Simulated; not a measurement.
# Ni4In4Yb2, r2SCAN +U: a self-consistent calculation at fixed positions

Program: an electronic-structure code (development build), plane waves with its own PAW datasets. The cell is a known structure type with other elements put in, at an estimated volume. It was generated, and needn't be a real material.

## Input

Lengths are in Å, energies in eV and positions fractional. Keys for the starting density, mixing and convergence are left out.

```yaml
crystal:
  lattice:
    - [0.0, 4.28597447, 0.0]
    - [4.28597447, 0.0, 0.0]
    - [4.28597447, 4.28597447, -10.31030191]
  atoms:
    - { symbol: Ni, position: [0.75, 0.25, 0.25], spin: 2.0 }
    - { symbol: Ni, position: [0.75, 0.25, 0.75], spin: 2.0 }
    - { symbol: Ni, position: [0.25, 0.75, 0.25], spin: 2.0 }
    - { symbol: Ni, position: [0.25, 0.75, 0.75], spin: 2.0 }
    - { symbol: In, position: [0.375, 0.375, 0.125], spin: 0.0 }
    - { symbol: In, position: [0.375, 0.375, 0.625], spin: 0.0 }
    - { symbol: In, position: [0.625, 0.625, 0.375], spin: 0.0 }
    - { symbol: In, position: [0.625, 0.625, 0.875], spin: 0.0 }
    - { symbol: Yb, position: [0.0, 0.0, 0.0], spin: 1.0 }
    - { symbol: Yb, position: [0.0, 0.0, 0.5], spin: 1.0 }
kpoints:
  mp_grid: { grid: [5, 5, 2], shift: [0.0, 0.0, 0.5] }
magnetization:
  spin_polarized: true
scf:
  occupations: { method: fermi_dirac }
hamiltonian:
  pseudopotentials: { kind: paw }
  xc: r2scan
  hubbard:
    projectors: all-electron-ortho-atomic
    sites:
      - { species: Ni, l: d, u_eff: 2.74 }
      - { species: Yb, l: f, u_eff: 2.81 }
basis:
  ecutwfc: 500
```

## Result

- Free energy: -73436.4151 eV per cell, -7343.6415 eV per atom (its zero depends on the PAW datasets)
- Energy extrapolated to zero smearing: -73436.3253 eV per cell
- Valence electrons: 172
- k-points at the start of the run: 15
- Spin: collinear
- Total spin moment of the cell: about 1.3 μB

Electrons near each atom are the smooth valence density's integral over a sphere (radii in Å: Ni 1.38, In 1.40, Yb 1.40). The spheres may overlap, only waves up to 11 Å⁻¹ are summed, and the values aren't ionic charges. The spin moments are the program's own, from other spheres that don't overlap.

| Atom | Electrons | Spin moment, μB |
|---|---|---|
| Ni 1 | 17.72 | 0.49 |
| Ni 2 | 17.72 | 0.49 |
| Ni 3 | 17.72 | 0.49 |
| Ni 4 | 17.72 | 0.49 |
| In 5 | 11.85 | -0.02 |
| In 6 | 11.85 | -0.02 |
| In 7 | 11.85 | -0.02 |
| In 8 | 11.85 | -0.02 |
| Yb 9 | 22.03 | -0.04 |
| Yb 10 | 22.03 | -0.04 |

Long-wave Fourier components of the smooth valence density, as its integral over the cell times exp(-iG·r), in electrons:

| h k l | d, Å | Re | Im |
|---|---|---|---|
| 0 0 2 | 5.155 | -24.0 | 0.00 |
| 0 1 0 | 3.958 | 11.5 | 0.00 |
| 0 1 2 | 3.958 | 11.5 | 0.00 |
| 1 0 0 | 3.958 | 11.5 | 0.00 |
| 1 0 2 | 3.958 | 11.5 | 0.00 |
| 1 1 2 | 3.031 | 8.66 | 0.00 |
| 1 -1 0 | 3.031 | 8.65 | 0.00 |
| 0 1 4 | 2.681 | 49.8 | 0.00 |
| 0 1 -2 | 2.681 | 49.8 | 0.00 |
| 1 0 4 | 2.681 | 49.8 | 0.00 |
| 1 0 -2 | 2.681 | 49.8 | 0.00 |
| 1 1 0 | 2.613 | 81.0 | 0.00 |
| 1 1 4 | 2.613 | 81.0 | 0.00 |
| 1 -1 2 | 2.613 | 81.0 | 0.00 |

This state isn't known to be the ground state.
